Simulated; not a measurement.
# Nb2H4, PBE: a self-consistent calculation at fixed positions

Program: an electronic-structure code (development build), plane waves with its own PAW datasets. The cell is strained, with displaced atoms. It was generated, and needn't be a real material.

## Input

Lengths are in Å, energies in eV and positions fractional. Keys for the starting density, mixing and convergence are left out.

```yaml
crystal:
  lattice:
    - [-2.27786, -0.001047, 2.328185]
    - [2.243835, -0.057451, 2.294159]
    - [-0.056405, 4.452949, -0.058498]
  atoms:
    - { symbol: Nb, position: [0.024972, 0.011664, 0.005405] }
    - { symbol: Nb, position: [0.552027, 0.503985, 0.485479] }
    - { symbol: H, position: [0.977619, 0.524211, 0.236331] }
    - { symbol: H, position: [0.547722, 0.02616, 0.811734] }
    - { symbol: H, position: [0.01676, 0.517855, 0.7879] }
    - { symbol: H, position: [0.51715, 0.009528, 0.240362] }
kpoints:
  mp_grid: { grid: [6, 6, 4], shift: [0.5, 0.0, 0.5] }
magnetization:
  spin_polarized: false
scf:
  occupations: { method: fermi_dirac }
  lower_state_search: "off"
hamiltonian:
  pseudopotentials: { kind: paw }
  xc: pbe
basis:
  ecutwfc: 420
```

## Result

- Free energy: -9168.9614 eV per cell, -1528.1602 eV per atom (its zero depends on the PAW datasets)
- Energy extrapolated to zero smearing: -9168.9272 eV per cell
- Valence electrons: 30
- k-points at the start of the run: 72
- Spin: not polarised

Electrons near each atom are the smooth valence density's integral over a sphere (radii in Å: Nb 1.40, H 0.66). The spheres may overlap, only waves up to 11 Å⁻¹ are summed, and the values aren't ionic charges.

| Atom | Electrons |
|---|---|
| Nb 1 | 11.73 |
| Nb 2 | 11.47 |
| H 3 | 0.79 |
| H 4 | 0.76 |
| H 5 | 0.76 |
| H 6 | 0.78 |

Long-wave Fourier components of the smooth valence density, as its integral over the cell times exp(-iG·r), in electrons:

| h k l | d, Å | Re | Im |
|---|---|---|---|
| 0 0 1 | 4.451 | 0.68 | -1.29 |
| 1 0 0 | 3.256 | 0.37 | 1.57 |
| 0 1 0 | 3.207 | 0.02 | -0.33 |
| 0 1 -1 | 2.647 | 11.6 | -0.89 |
| 1 0 -1 | 2.628 | 10.8 | -3.05 |
| 1 0 1 | 2.628 | 11.2 | -2.31 |
| 0 1 1 | 2.558 | 11.1 | -0.25 |
| 1 1 0 | 2.310 | 7.09 | -2.29 |
| 1 -1 0 | 2.260 | 6.94 | -1.84 |
| 0 0 2 | 2.225 | 7.09 | 0.99 |
| 1 1 -1 | 2.073 | 0.20 | 0.95 |
| 1 -1 1 | 2.036 | -0.47 | 0.40 |
| 1 1 1 | 2.029 | -0.55 | 0.20 |
| 1 -1 -1 | 1.995 | 0.11 | 1.21 |

This state isn't known to be the ground state.
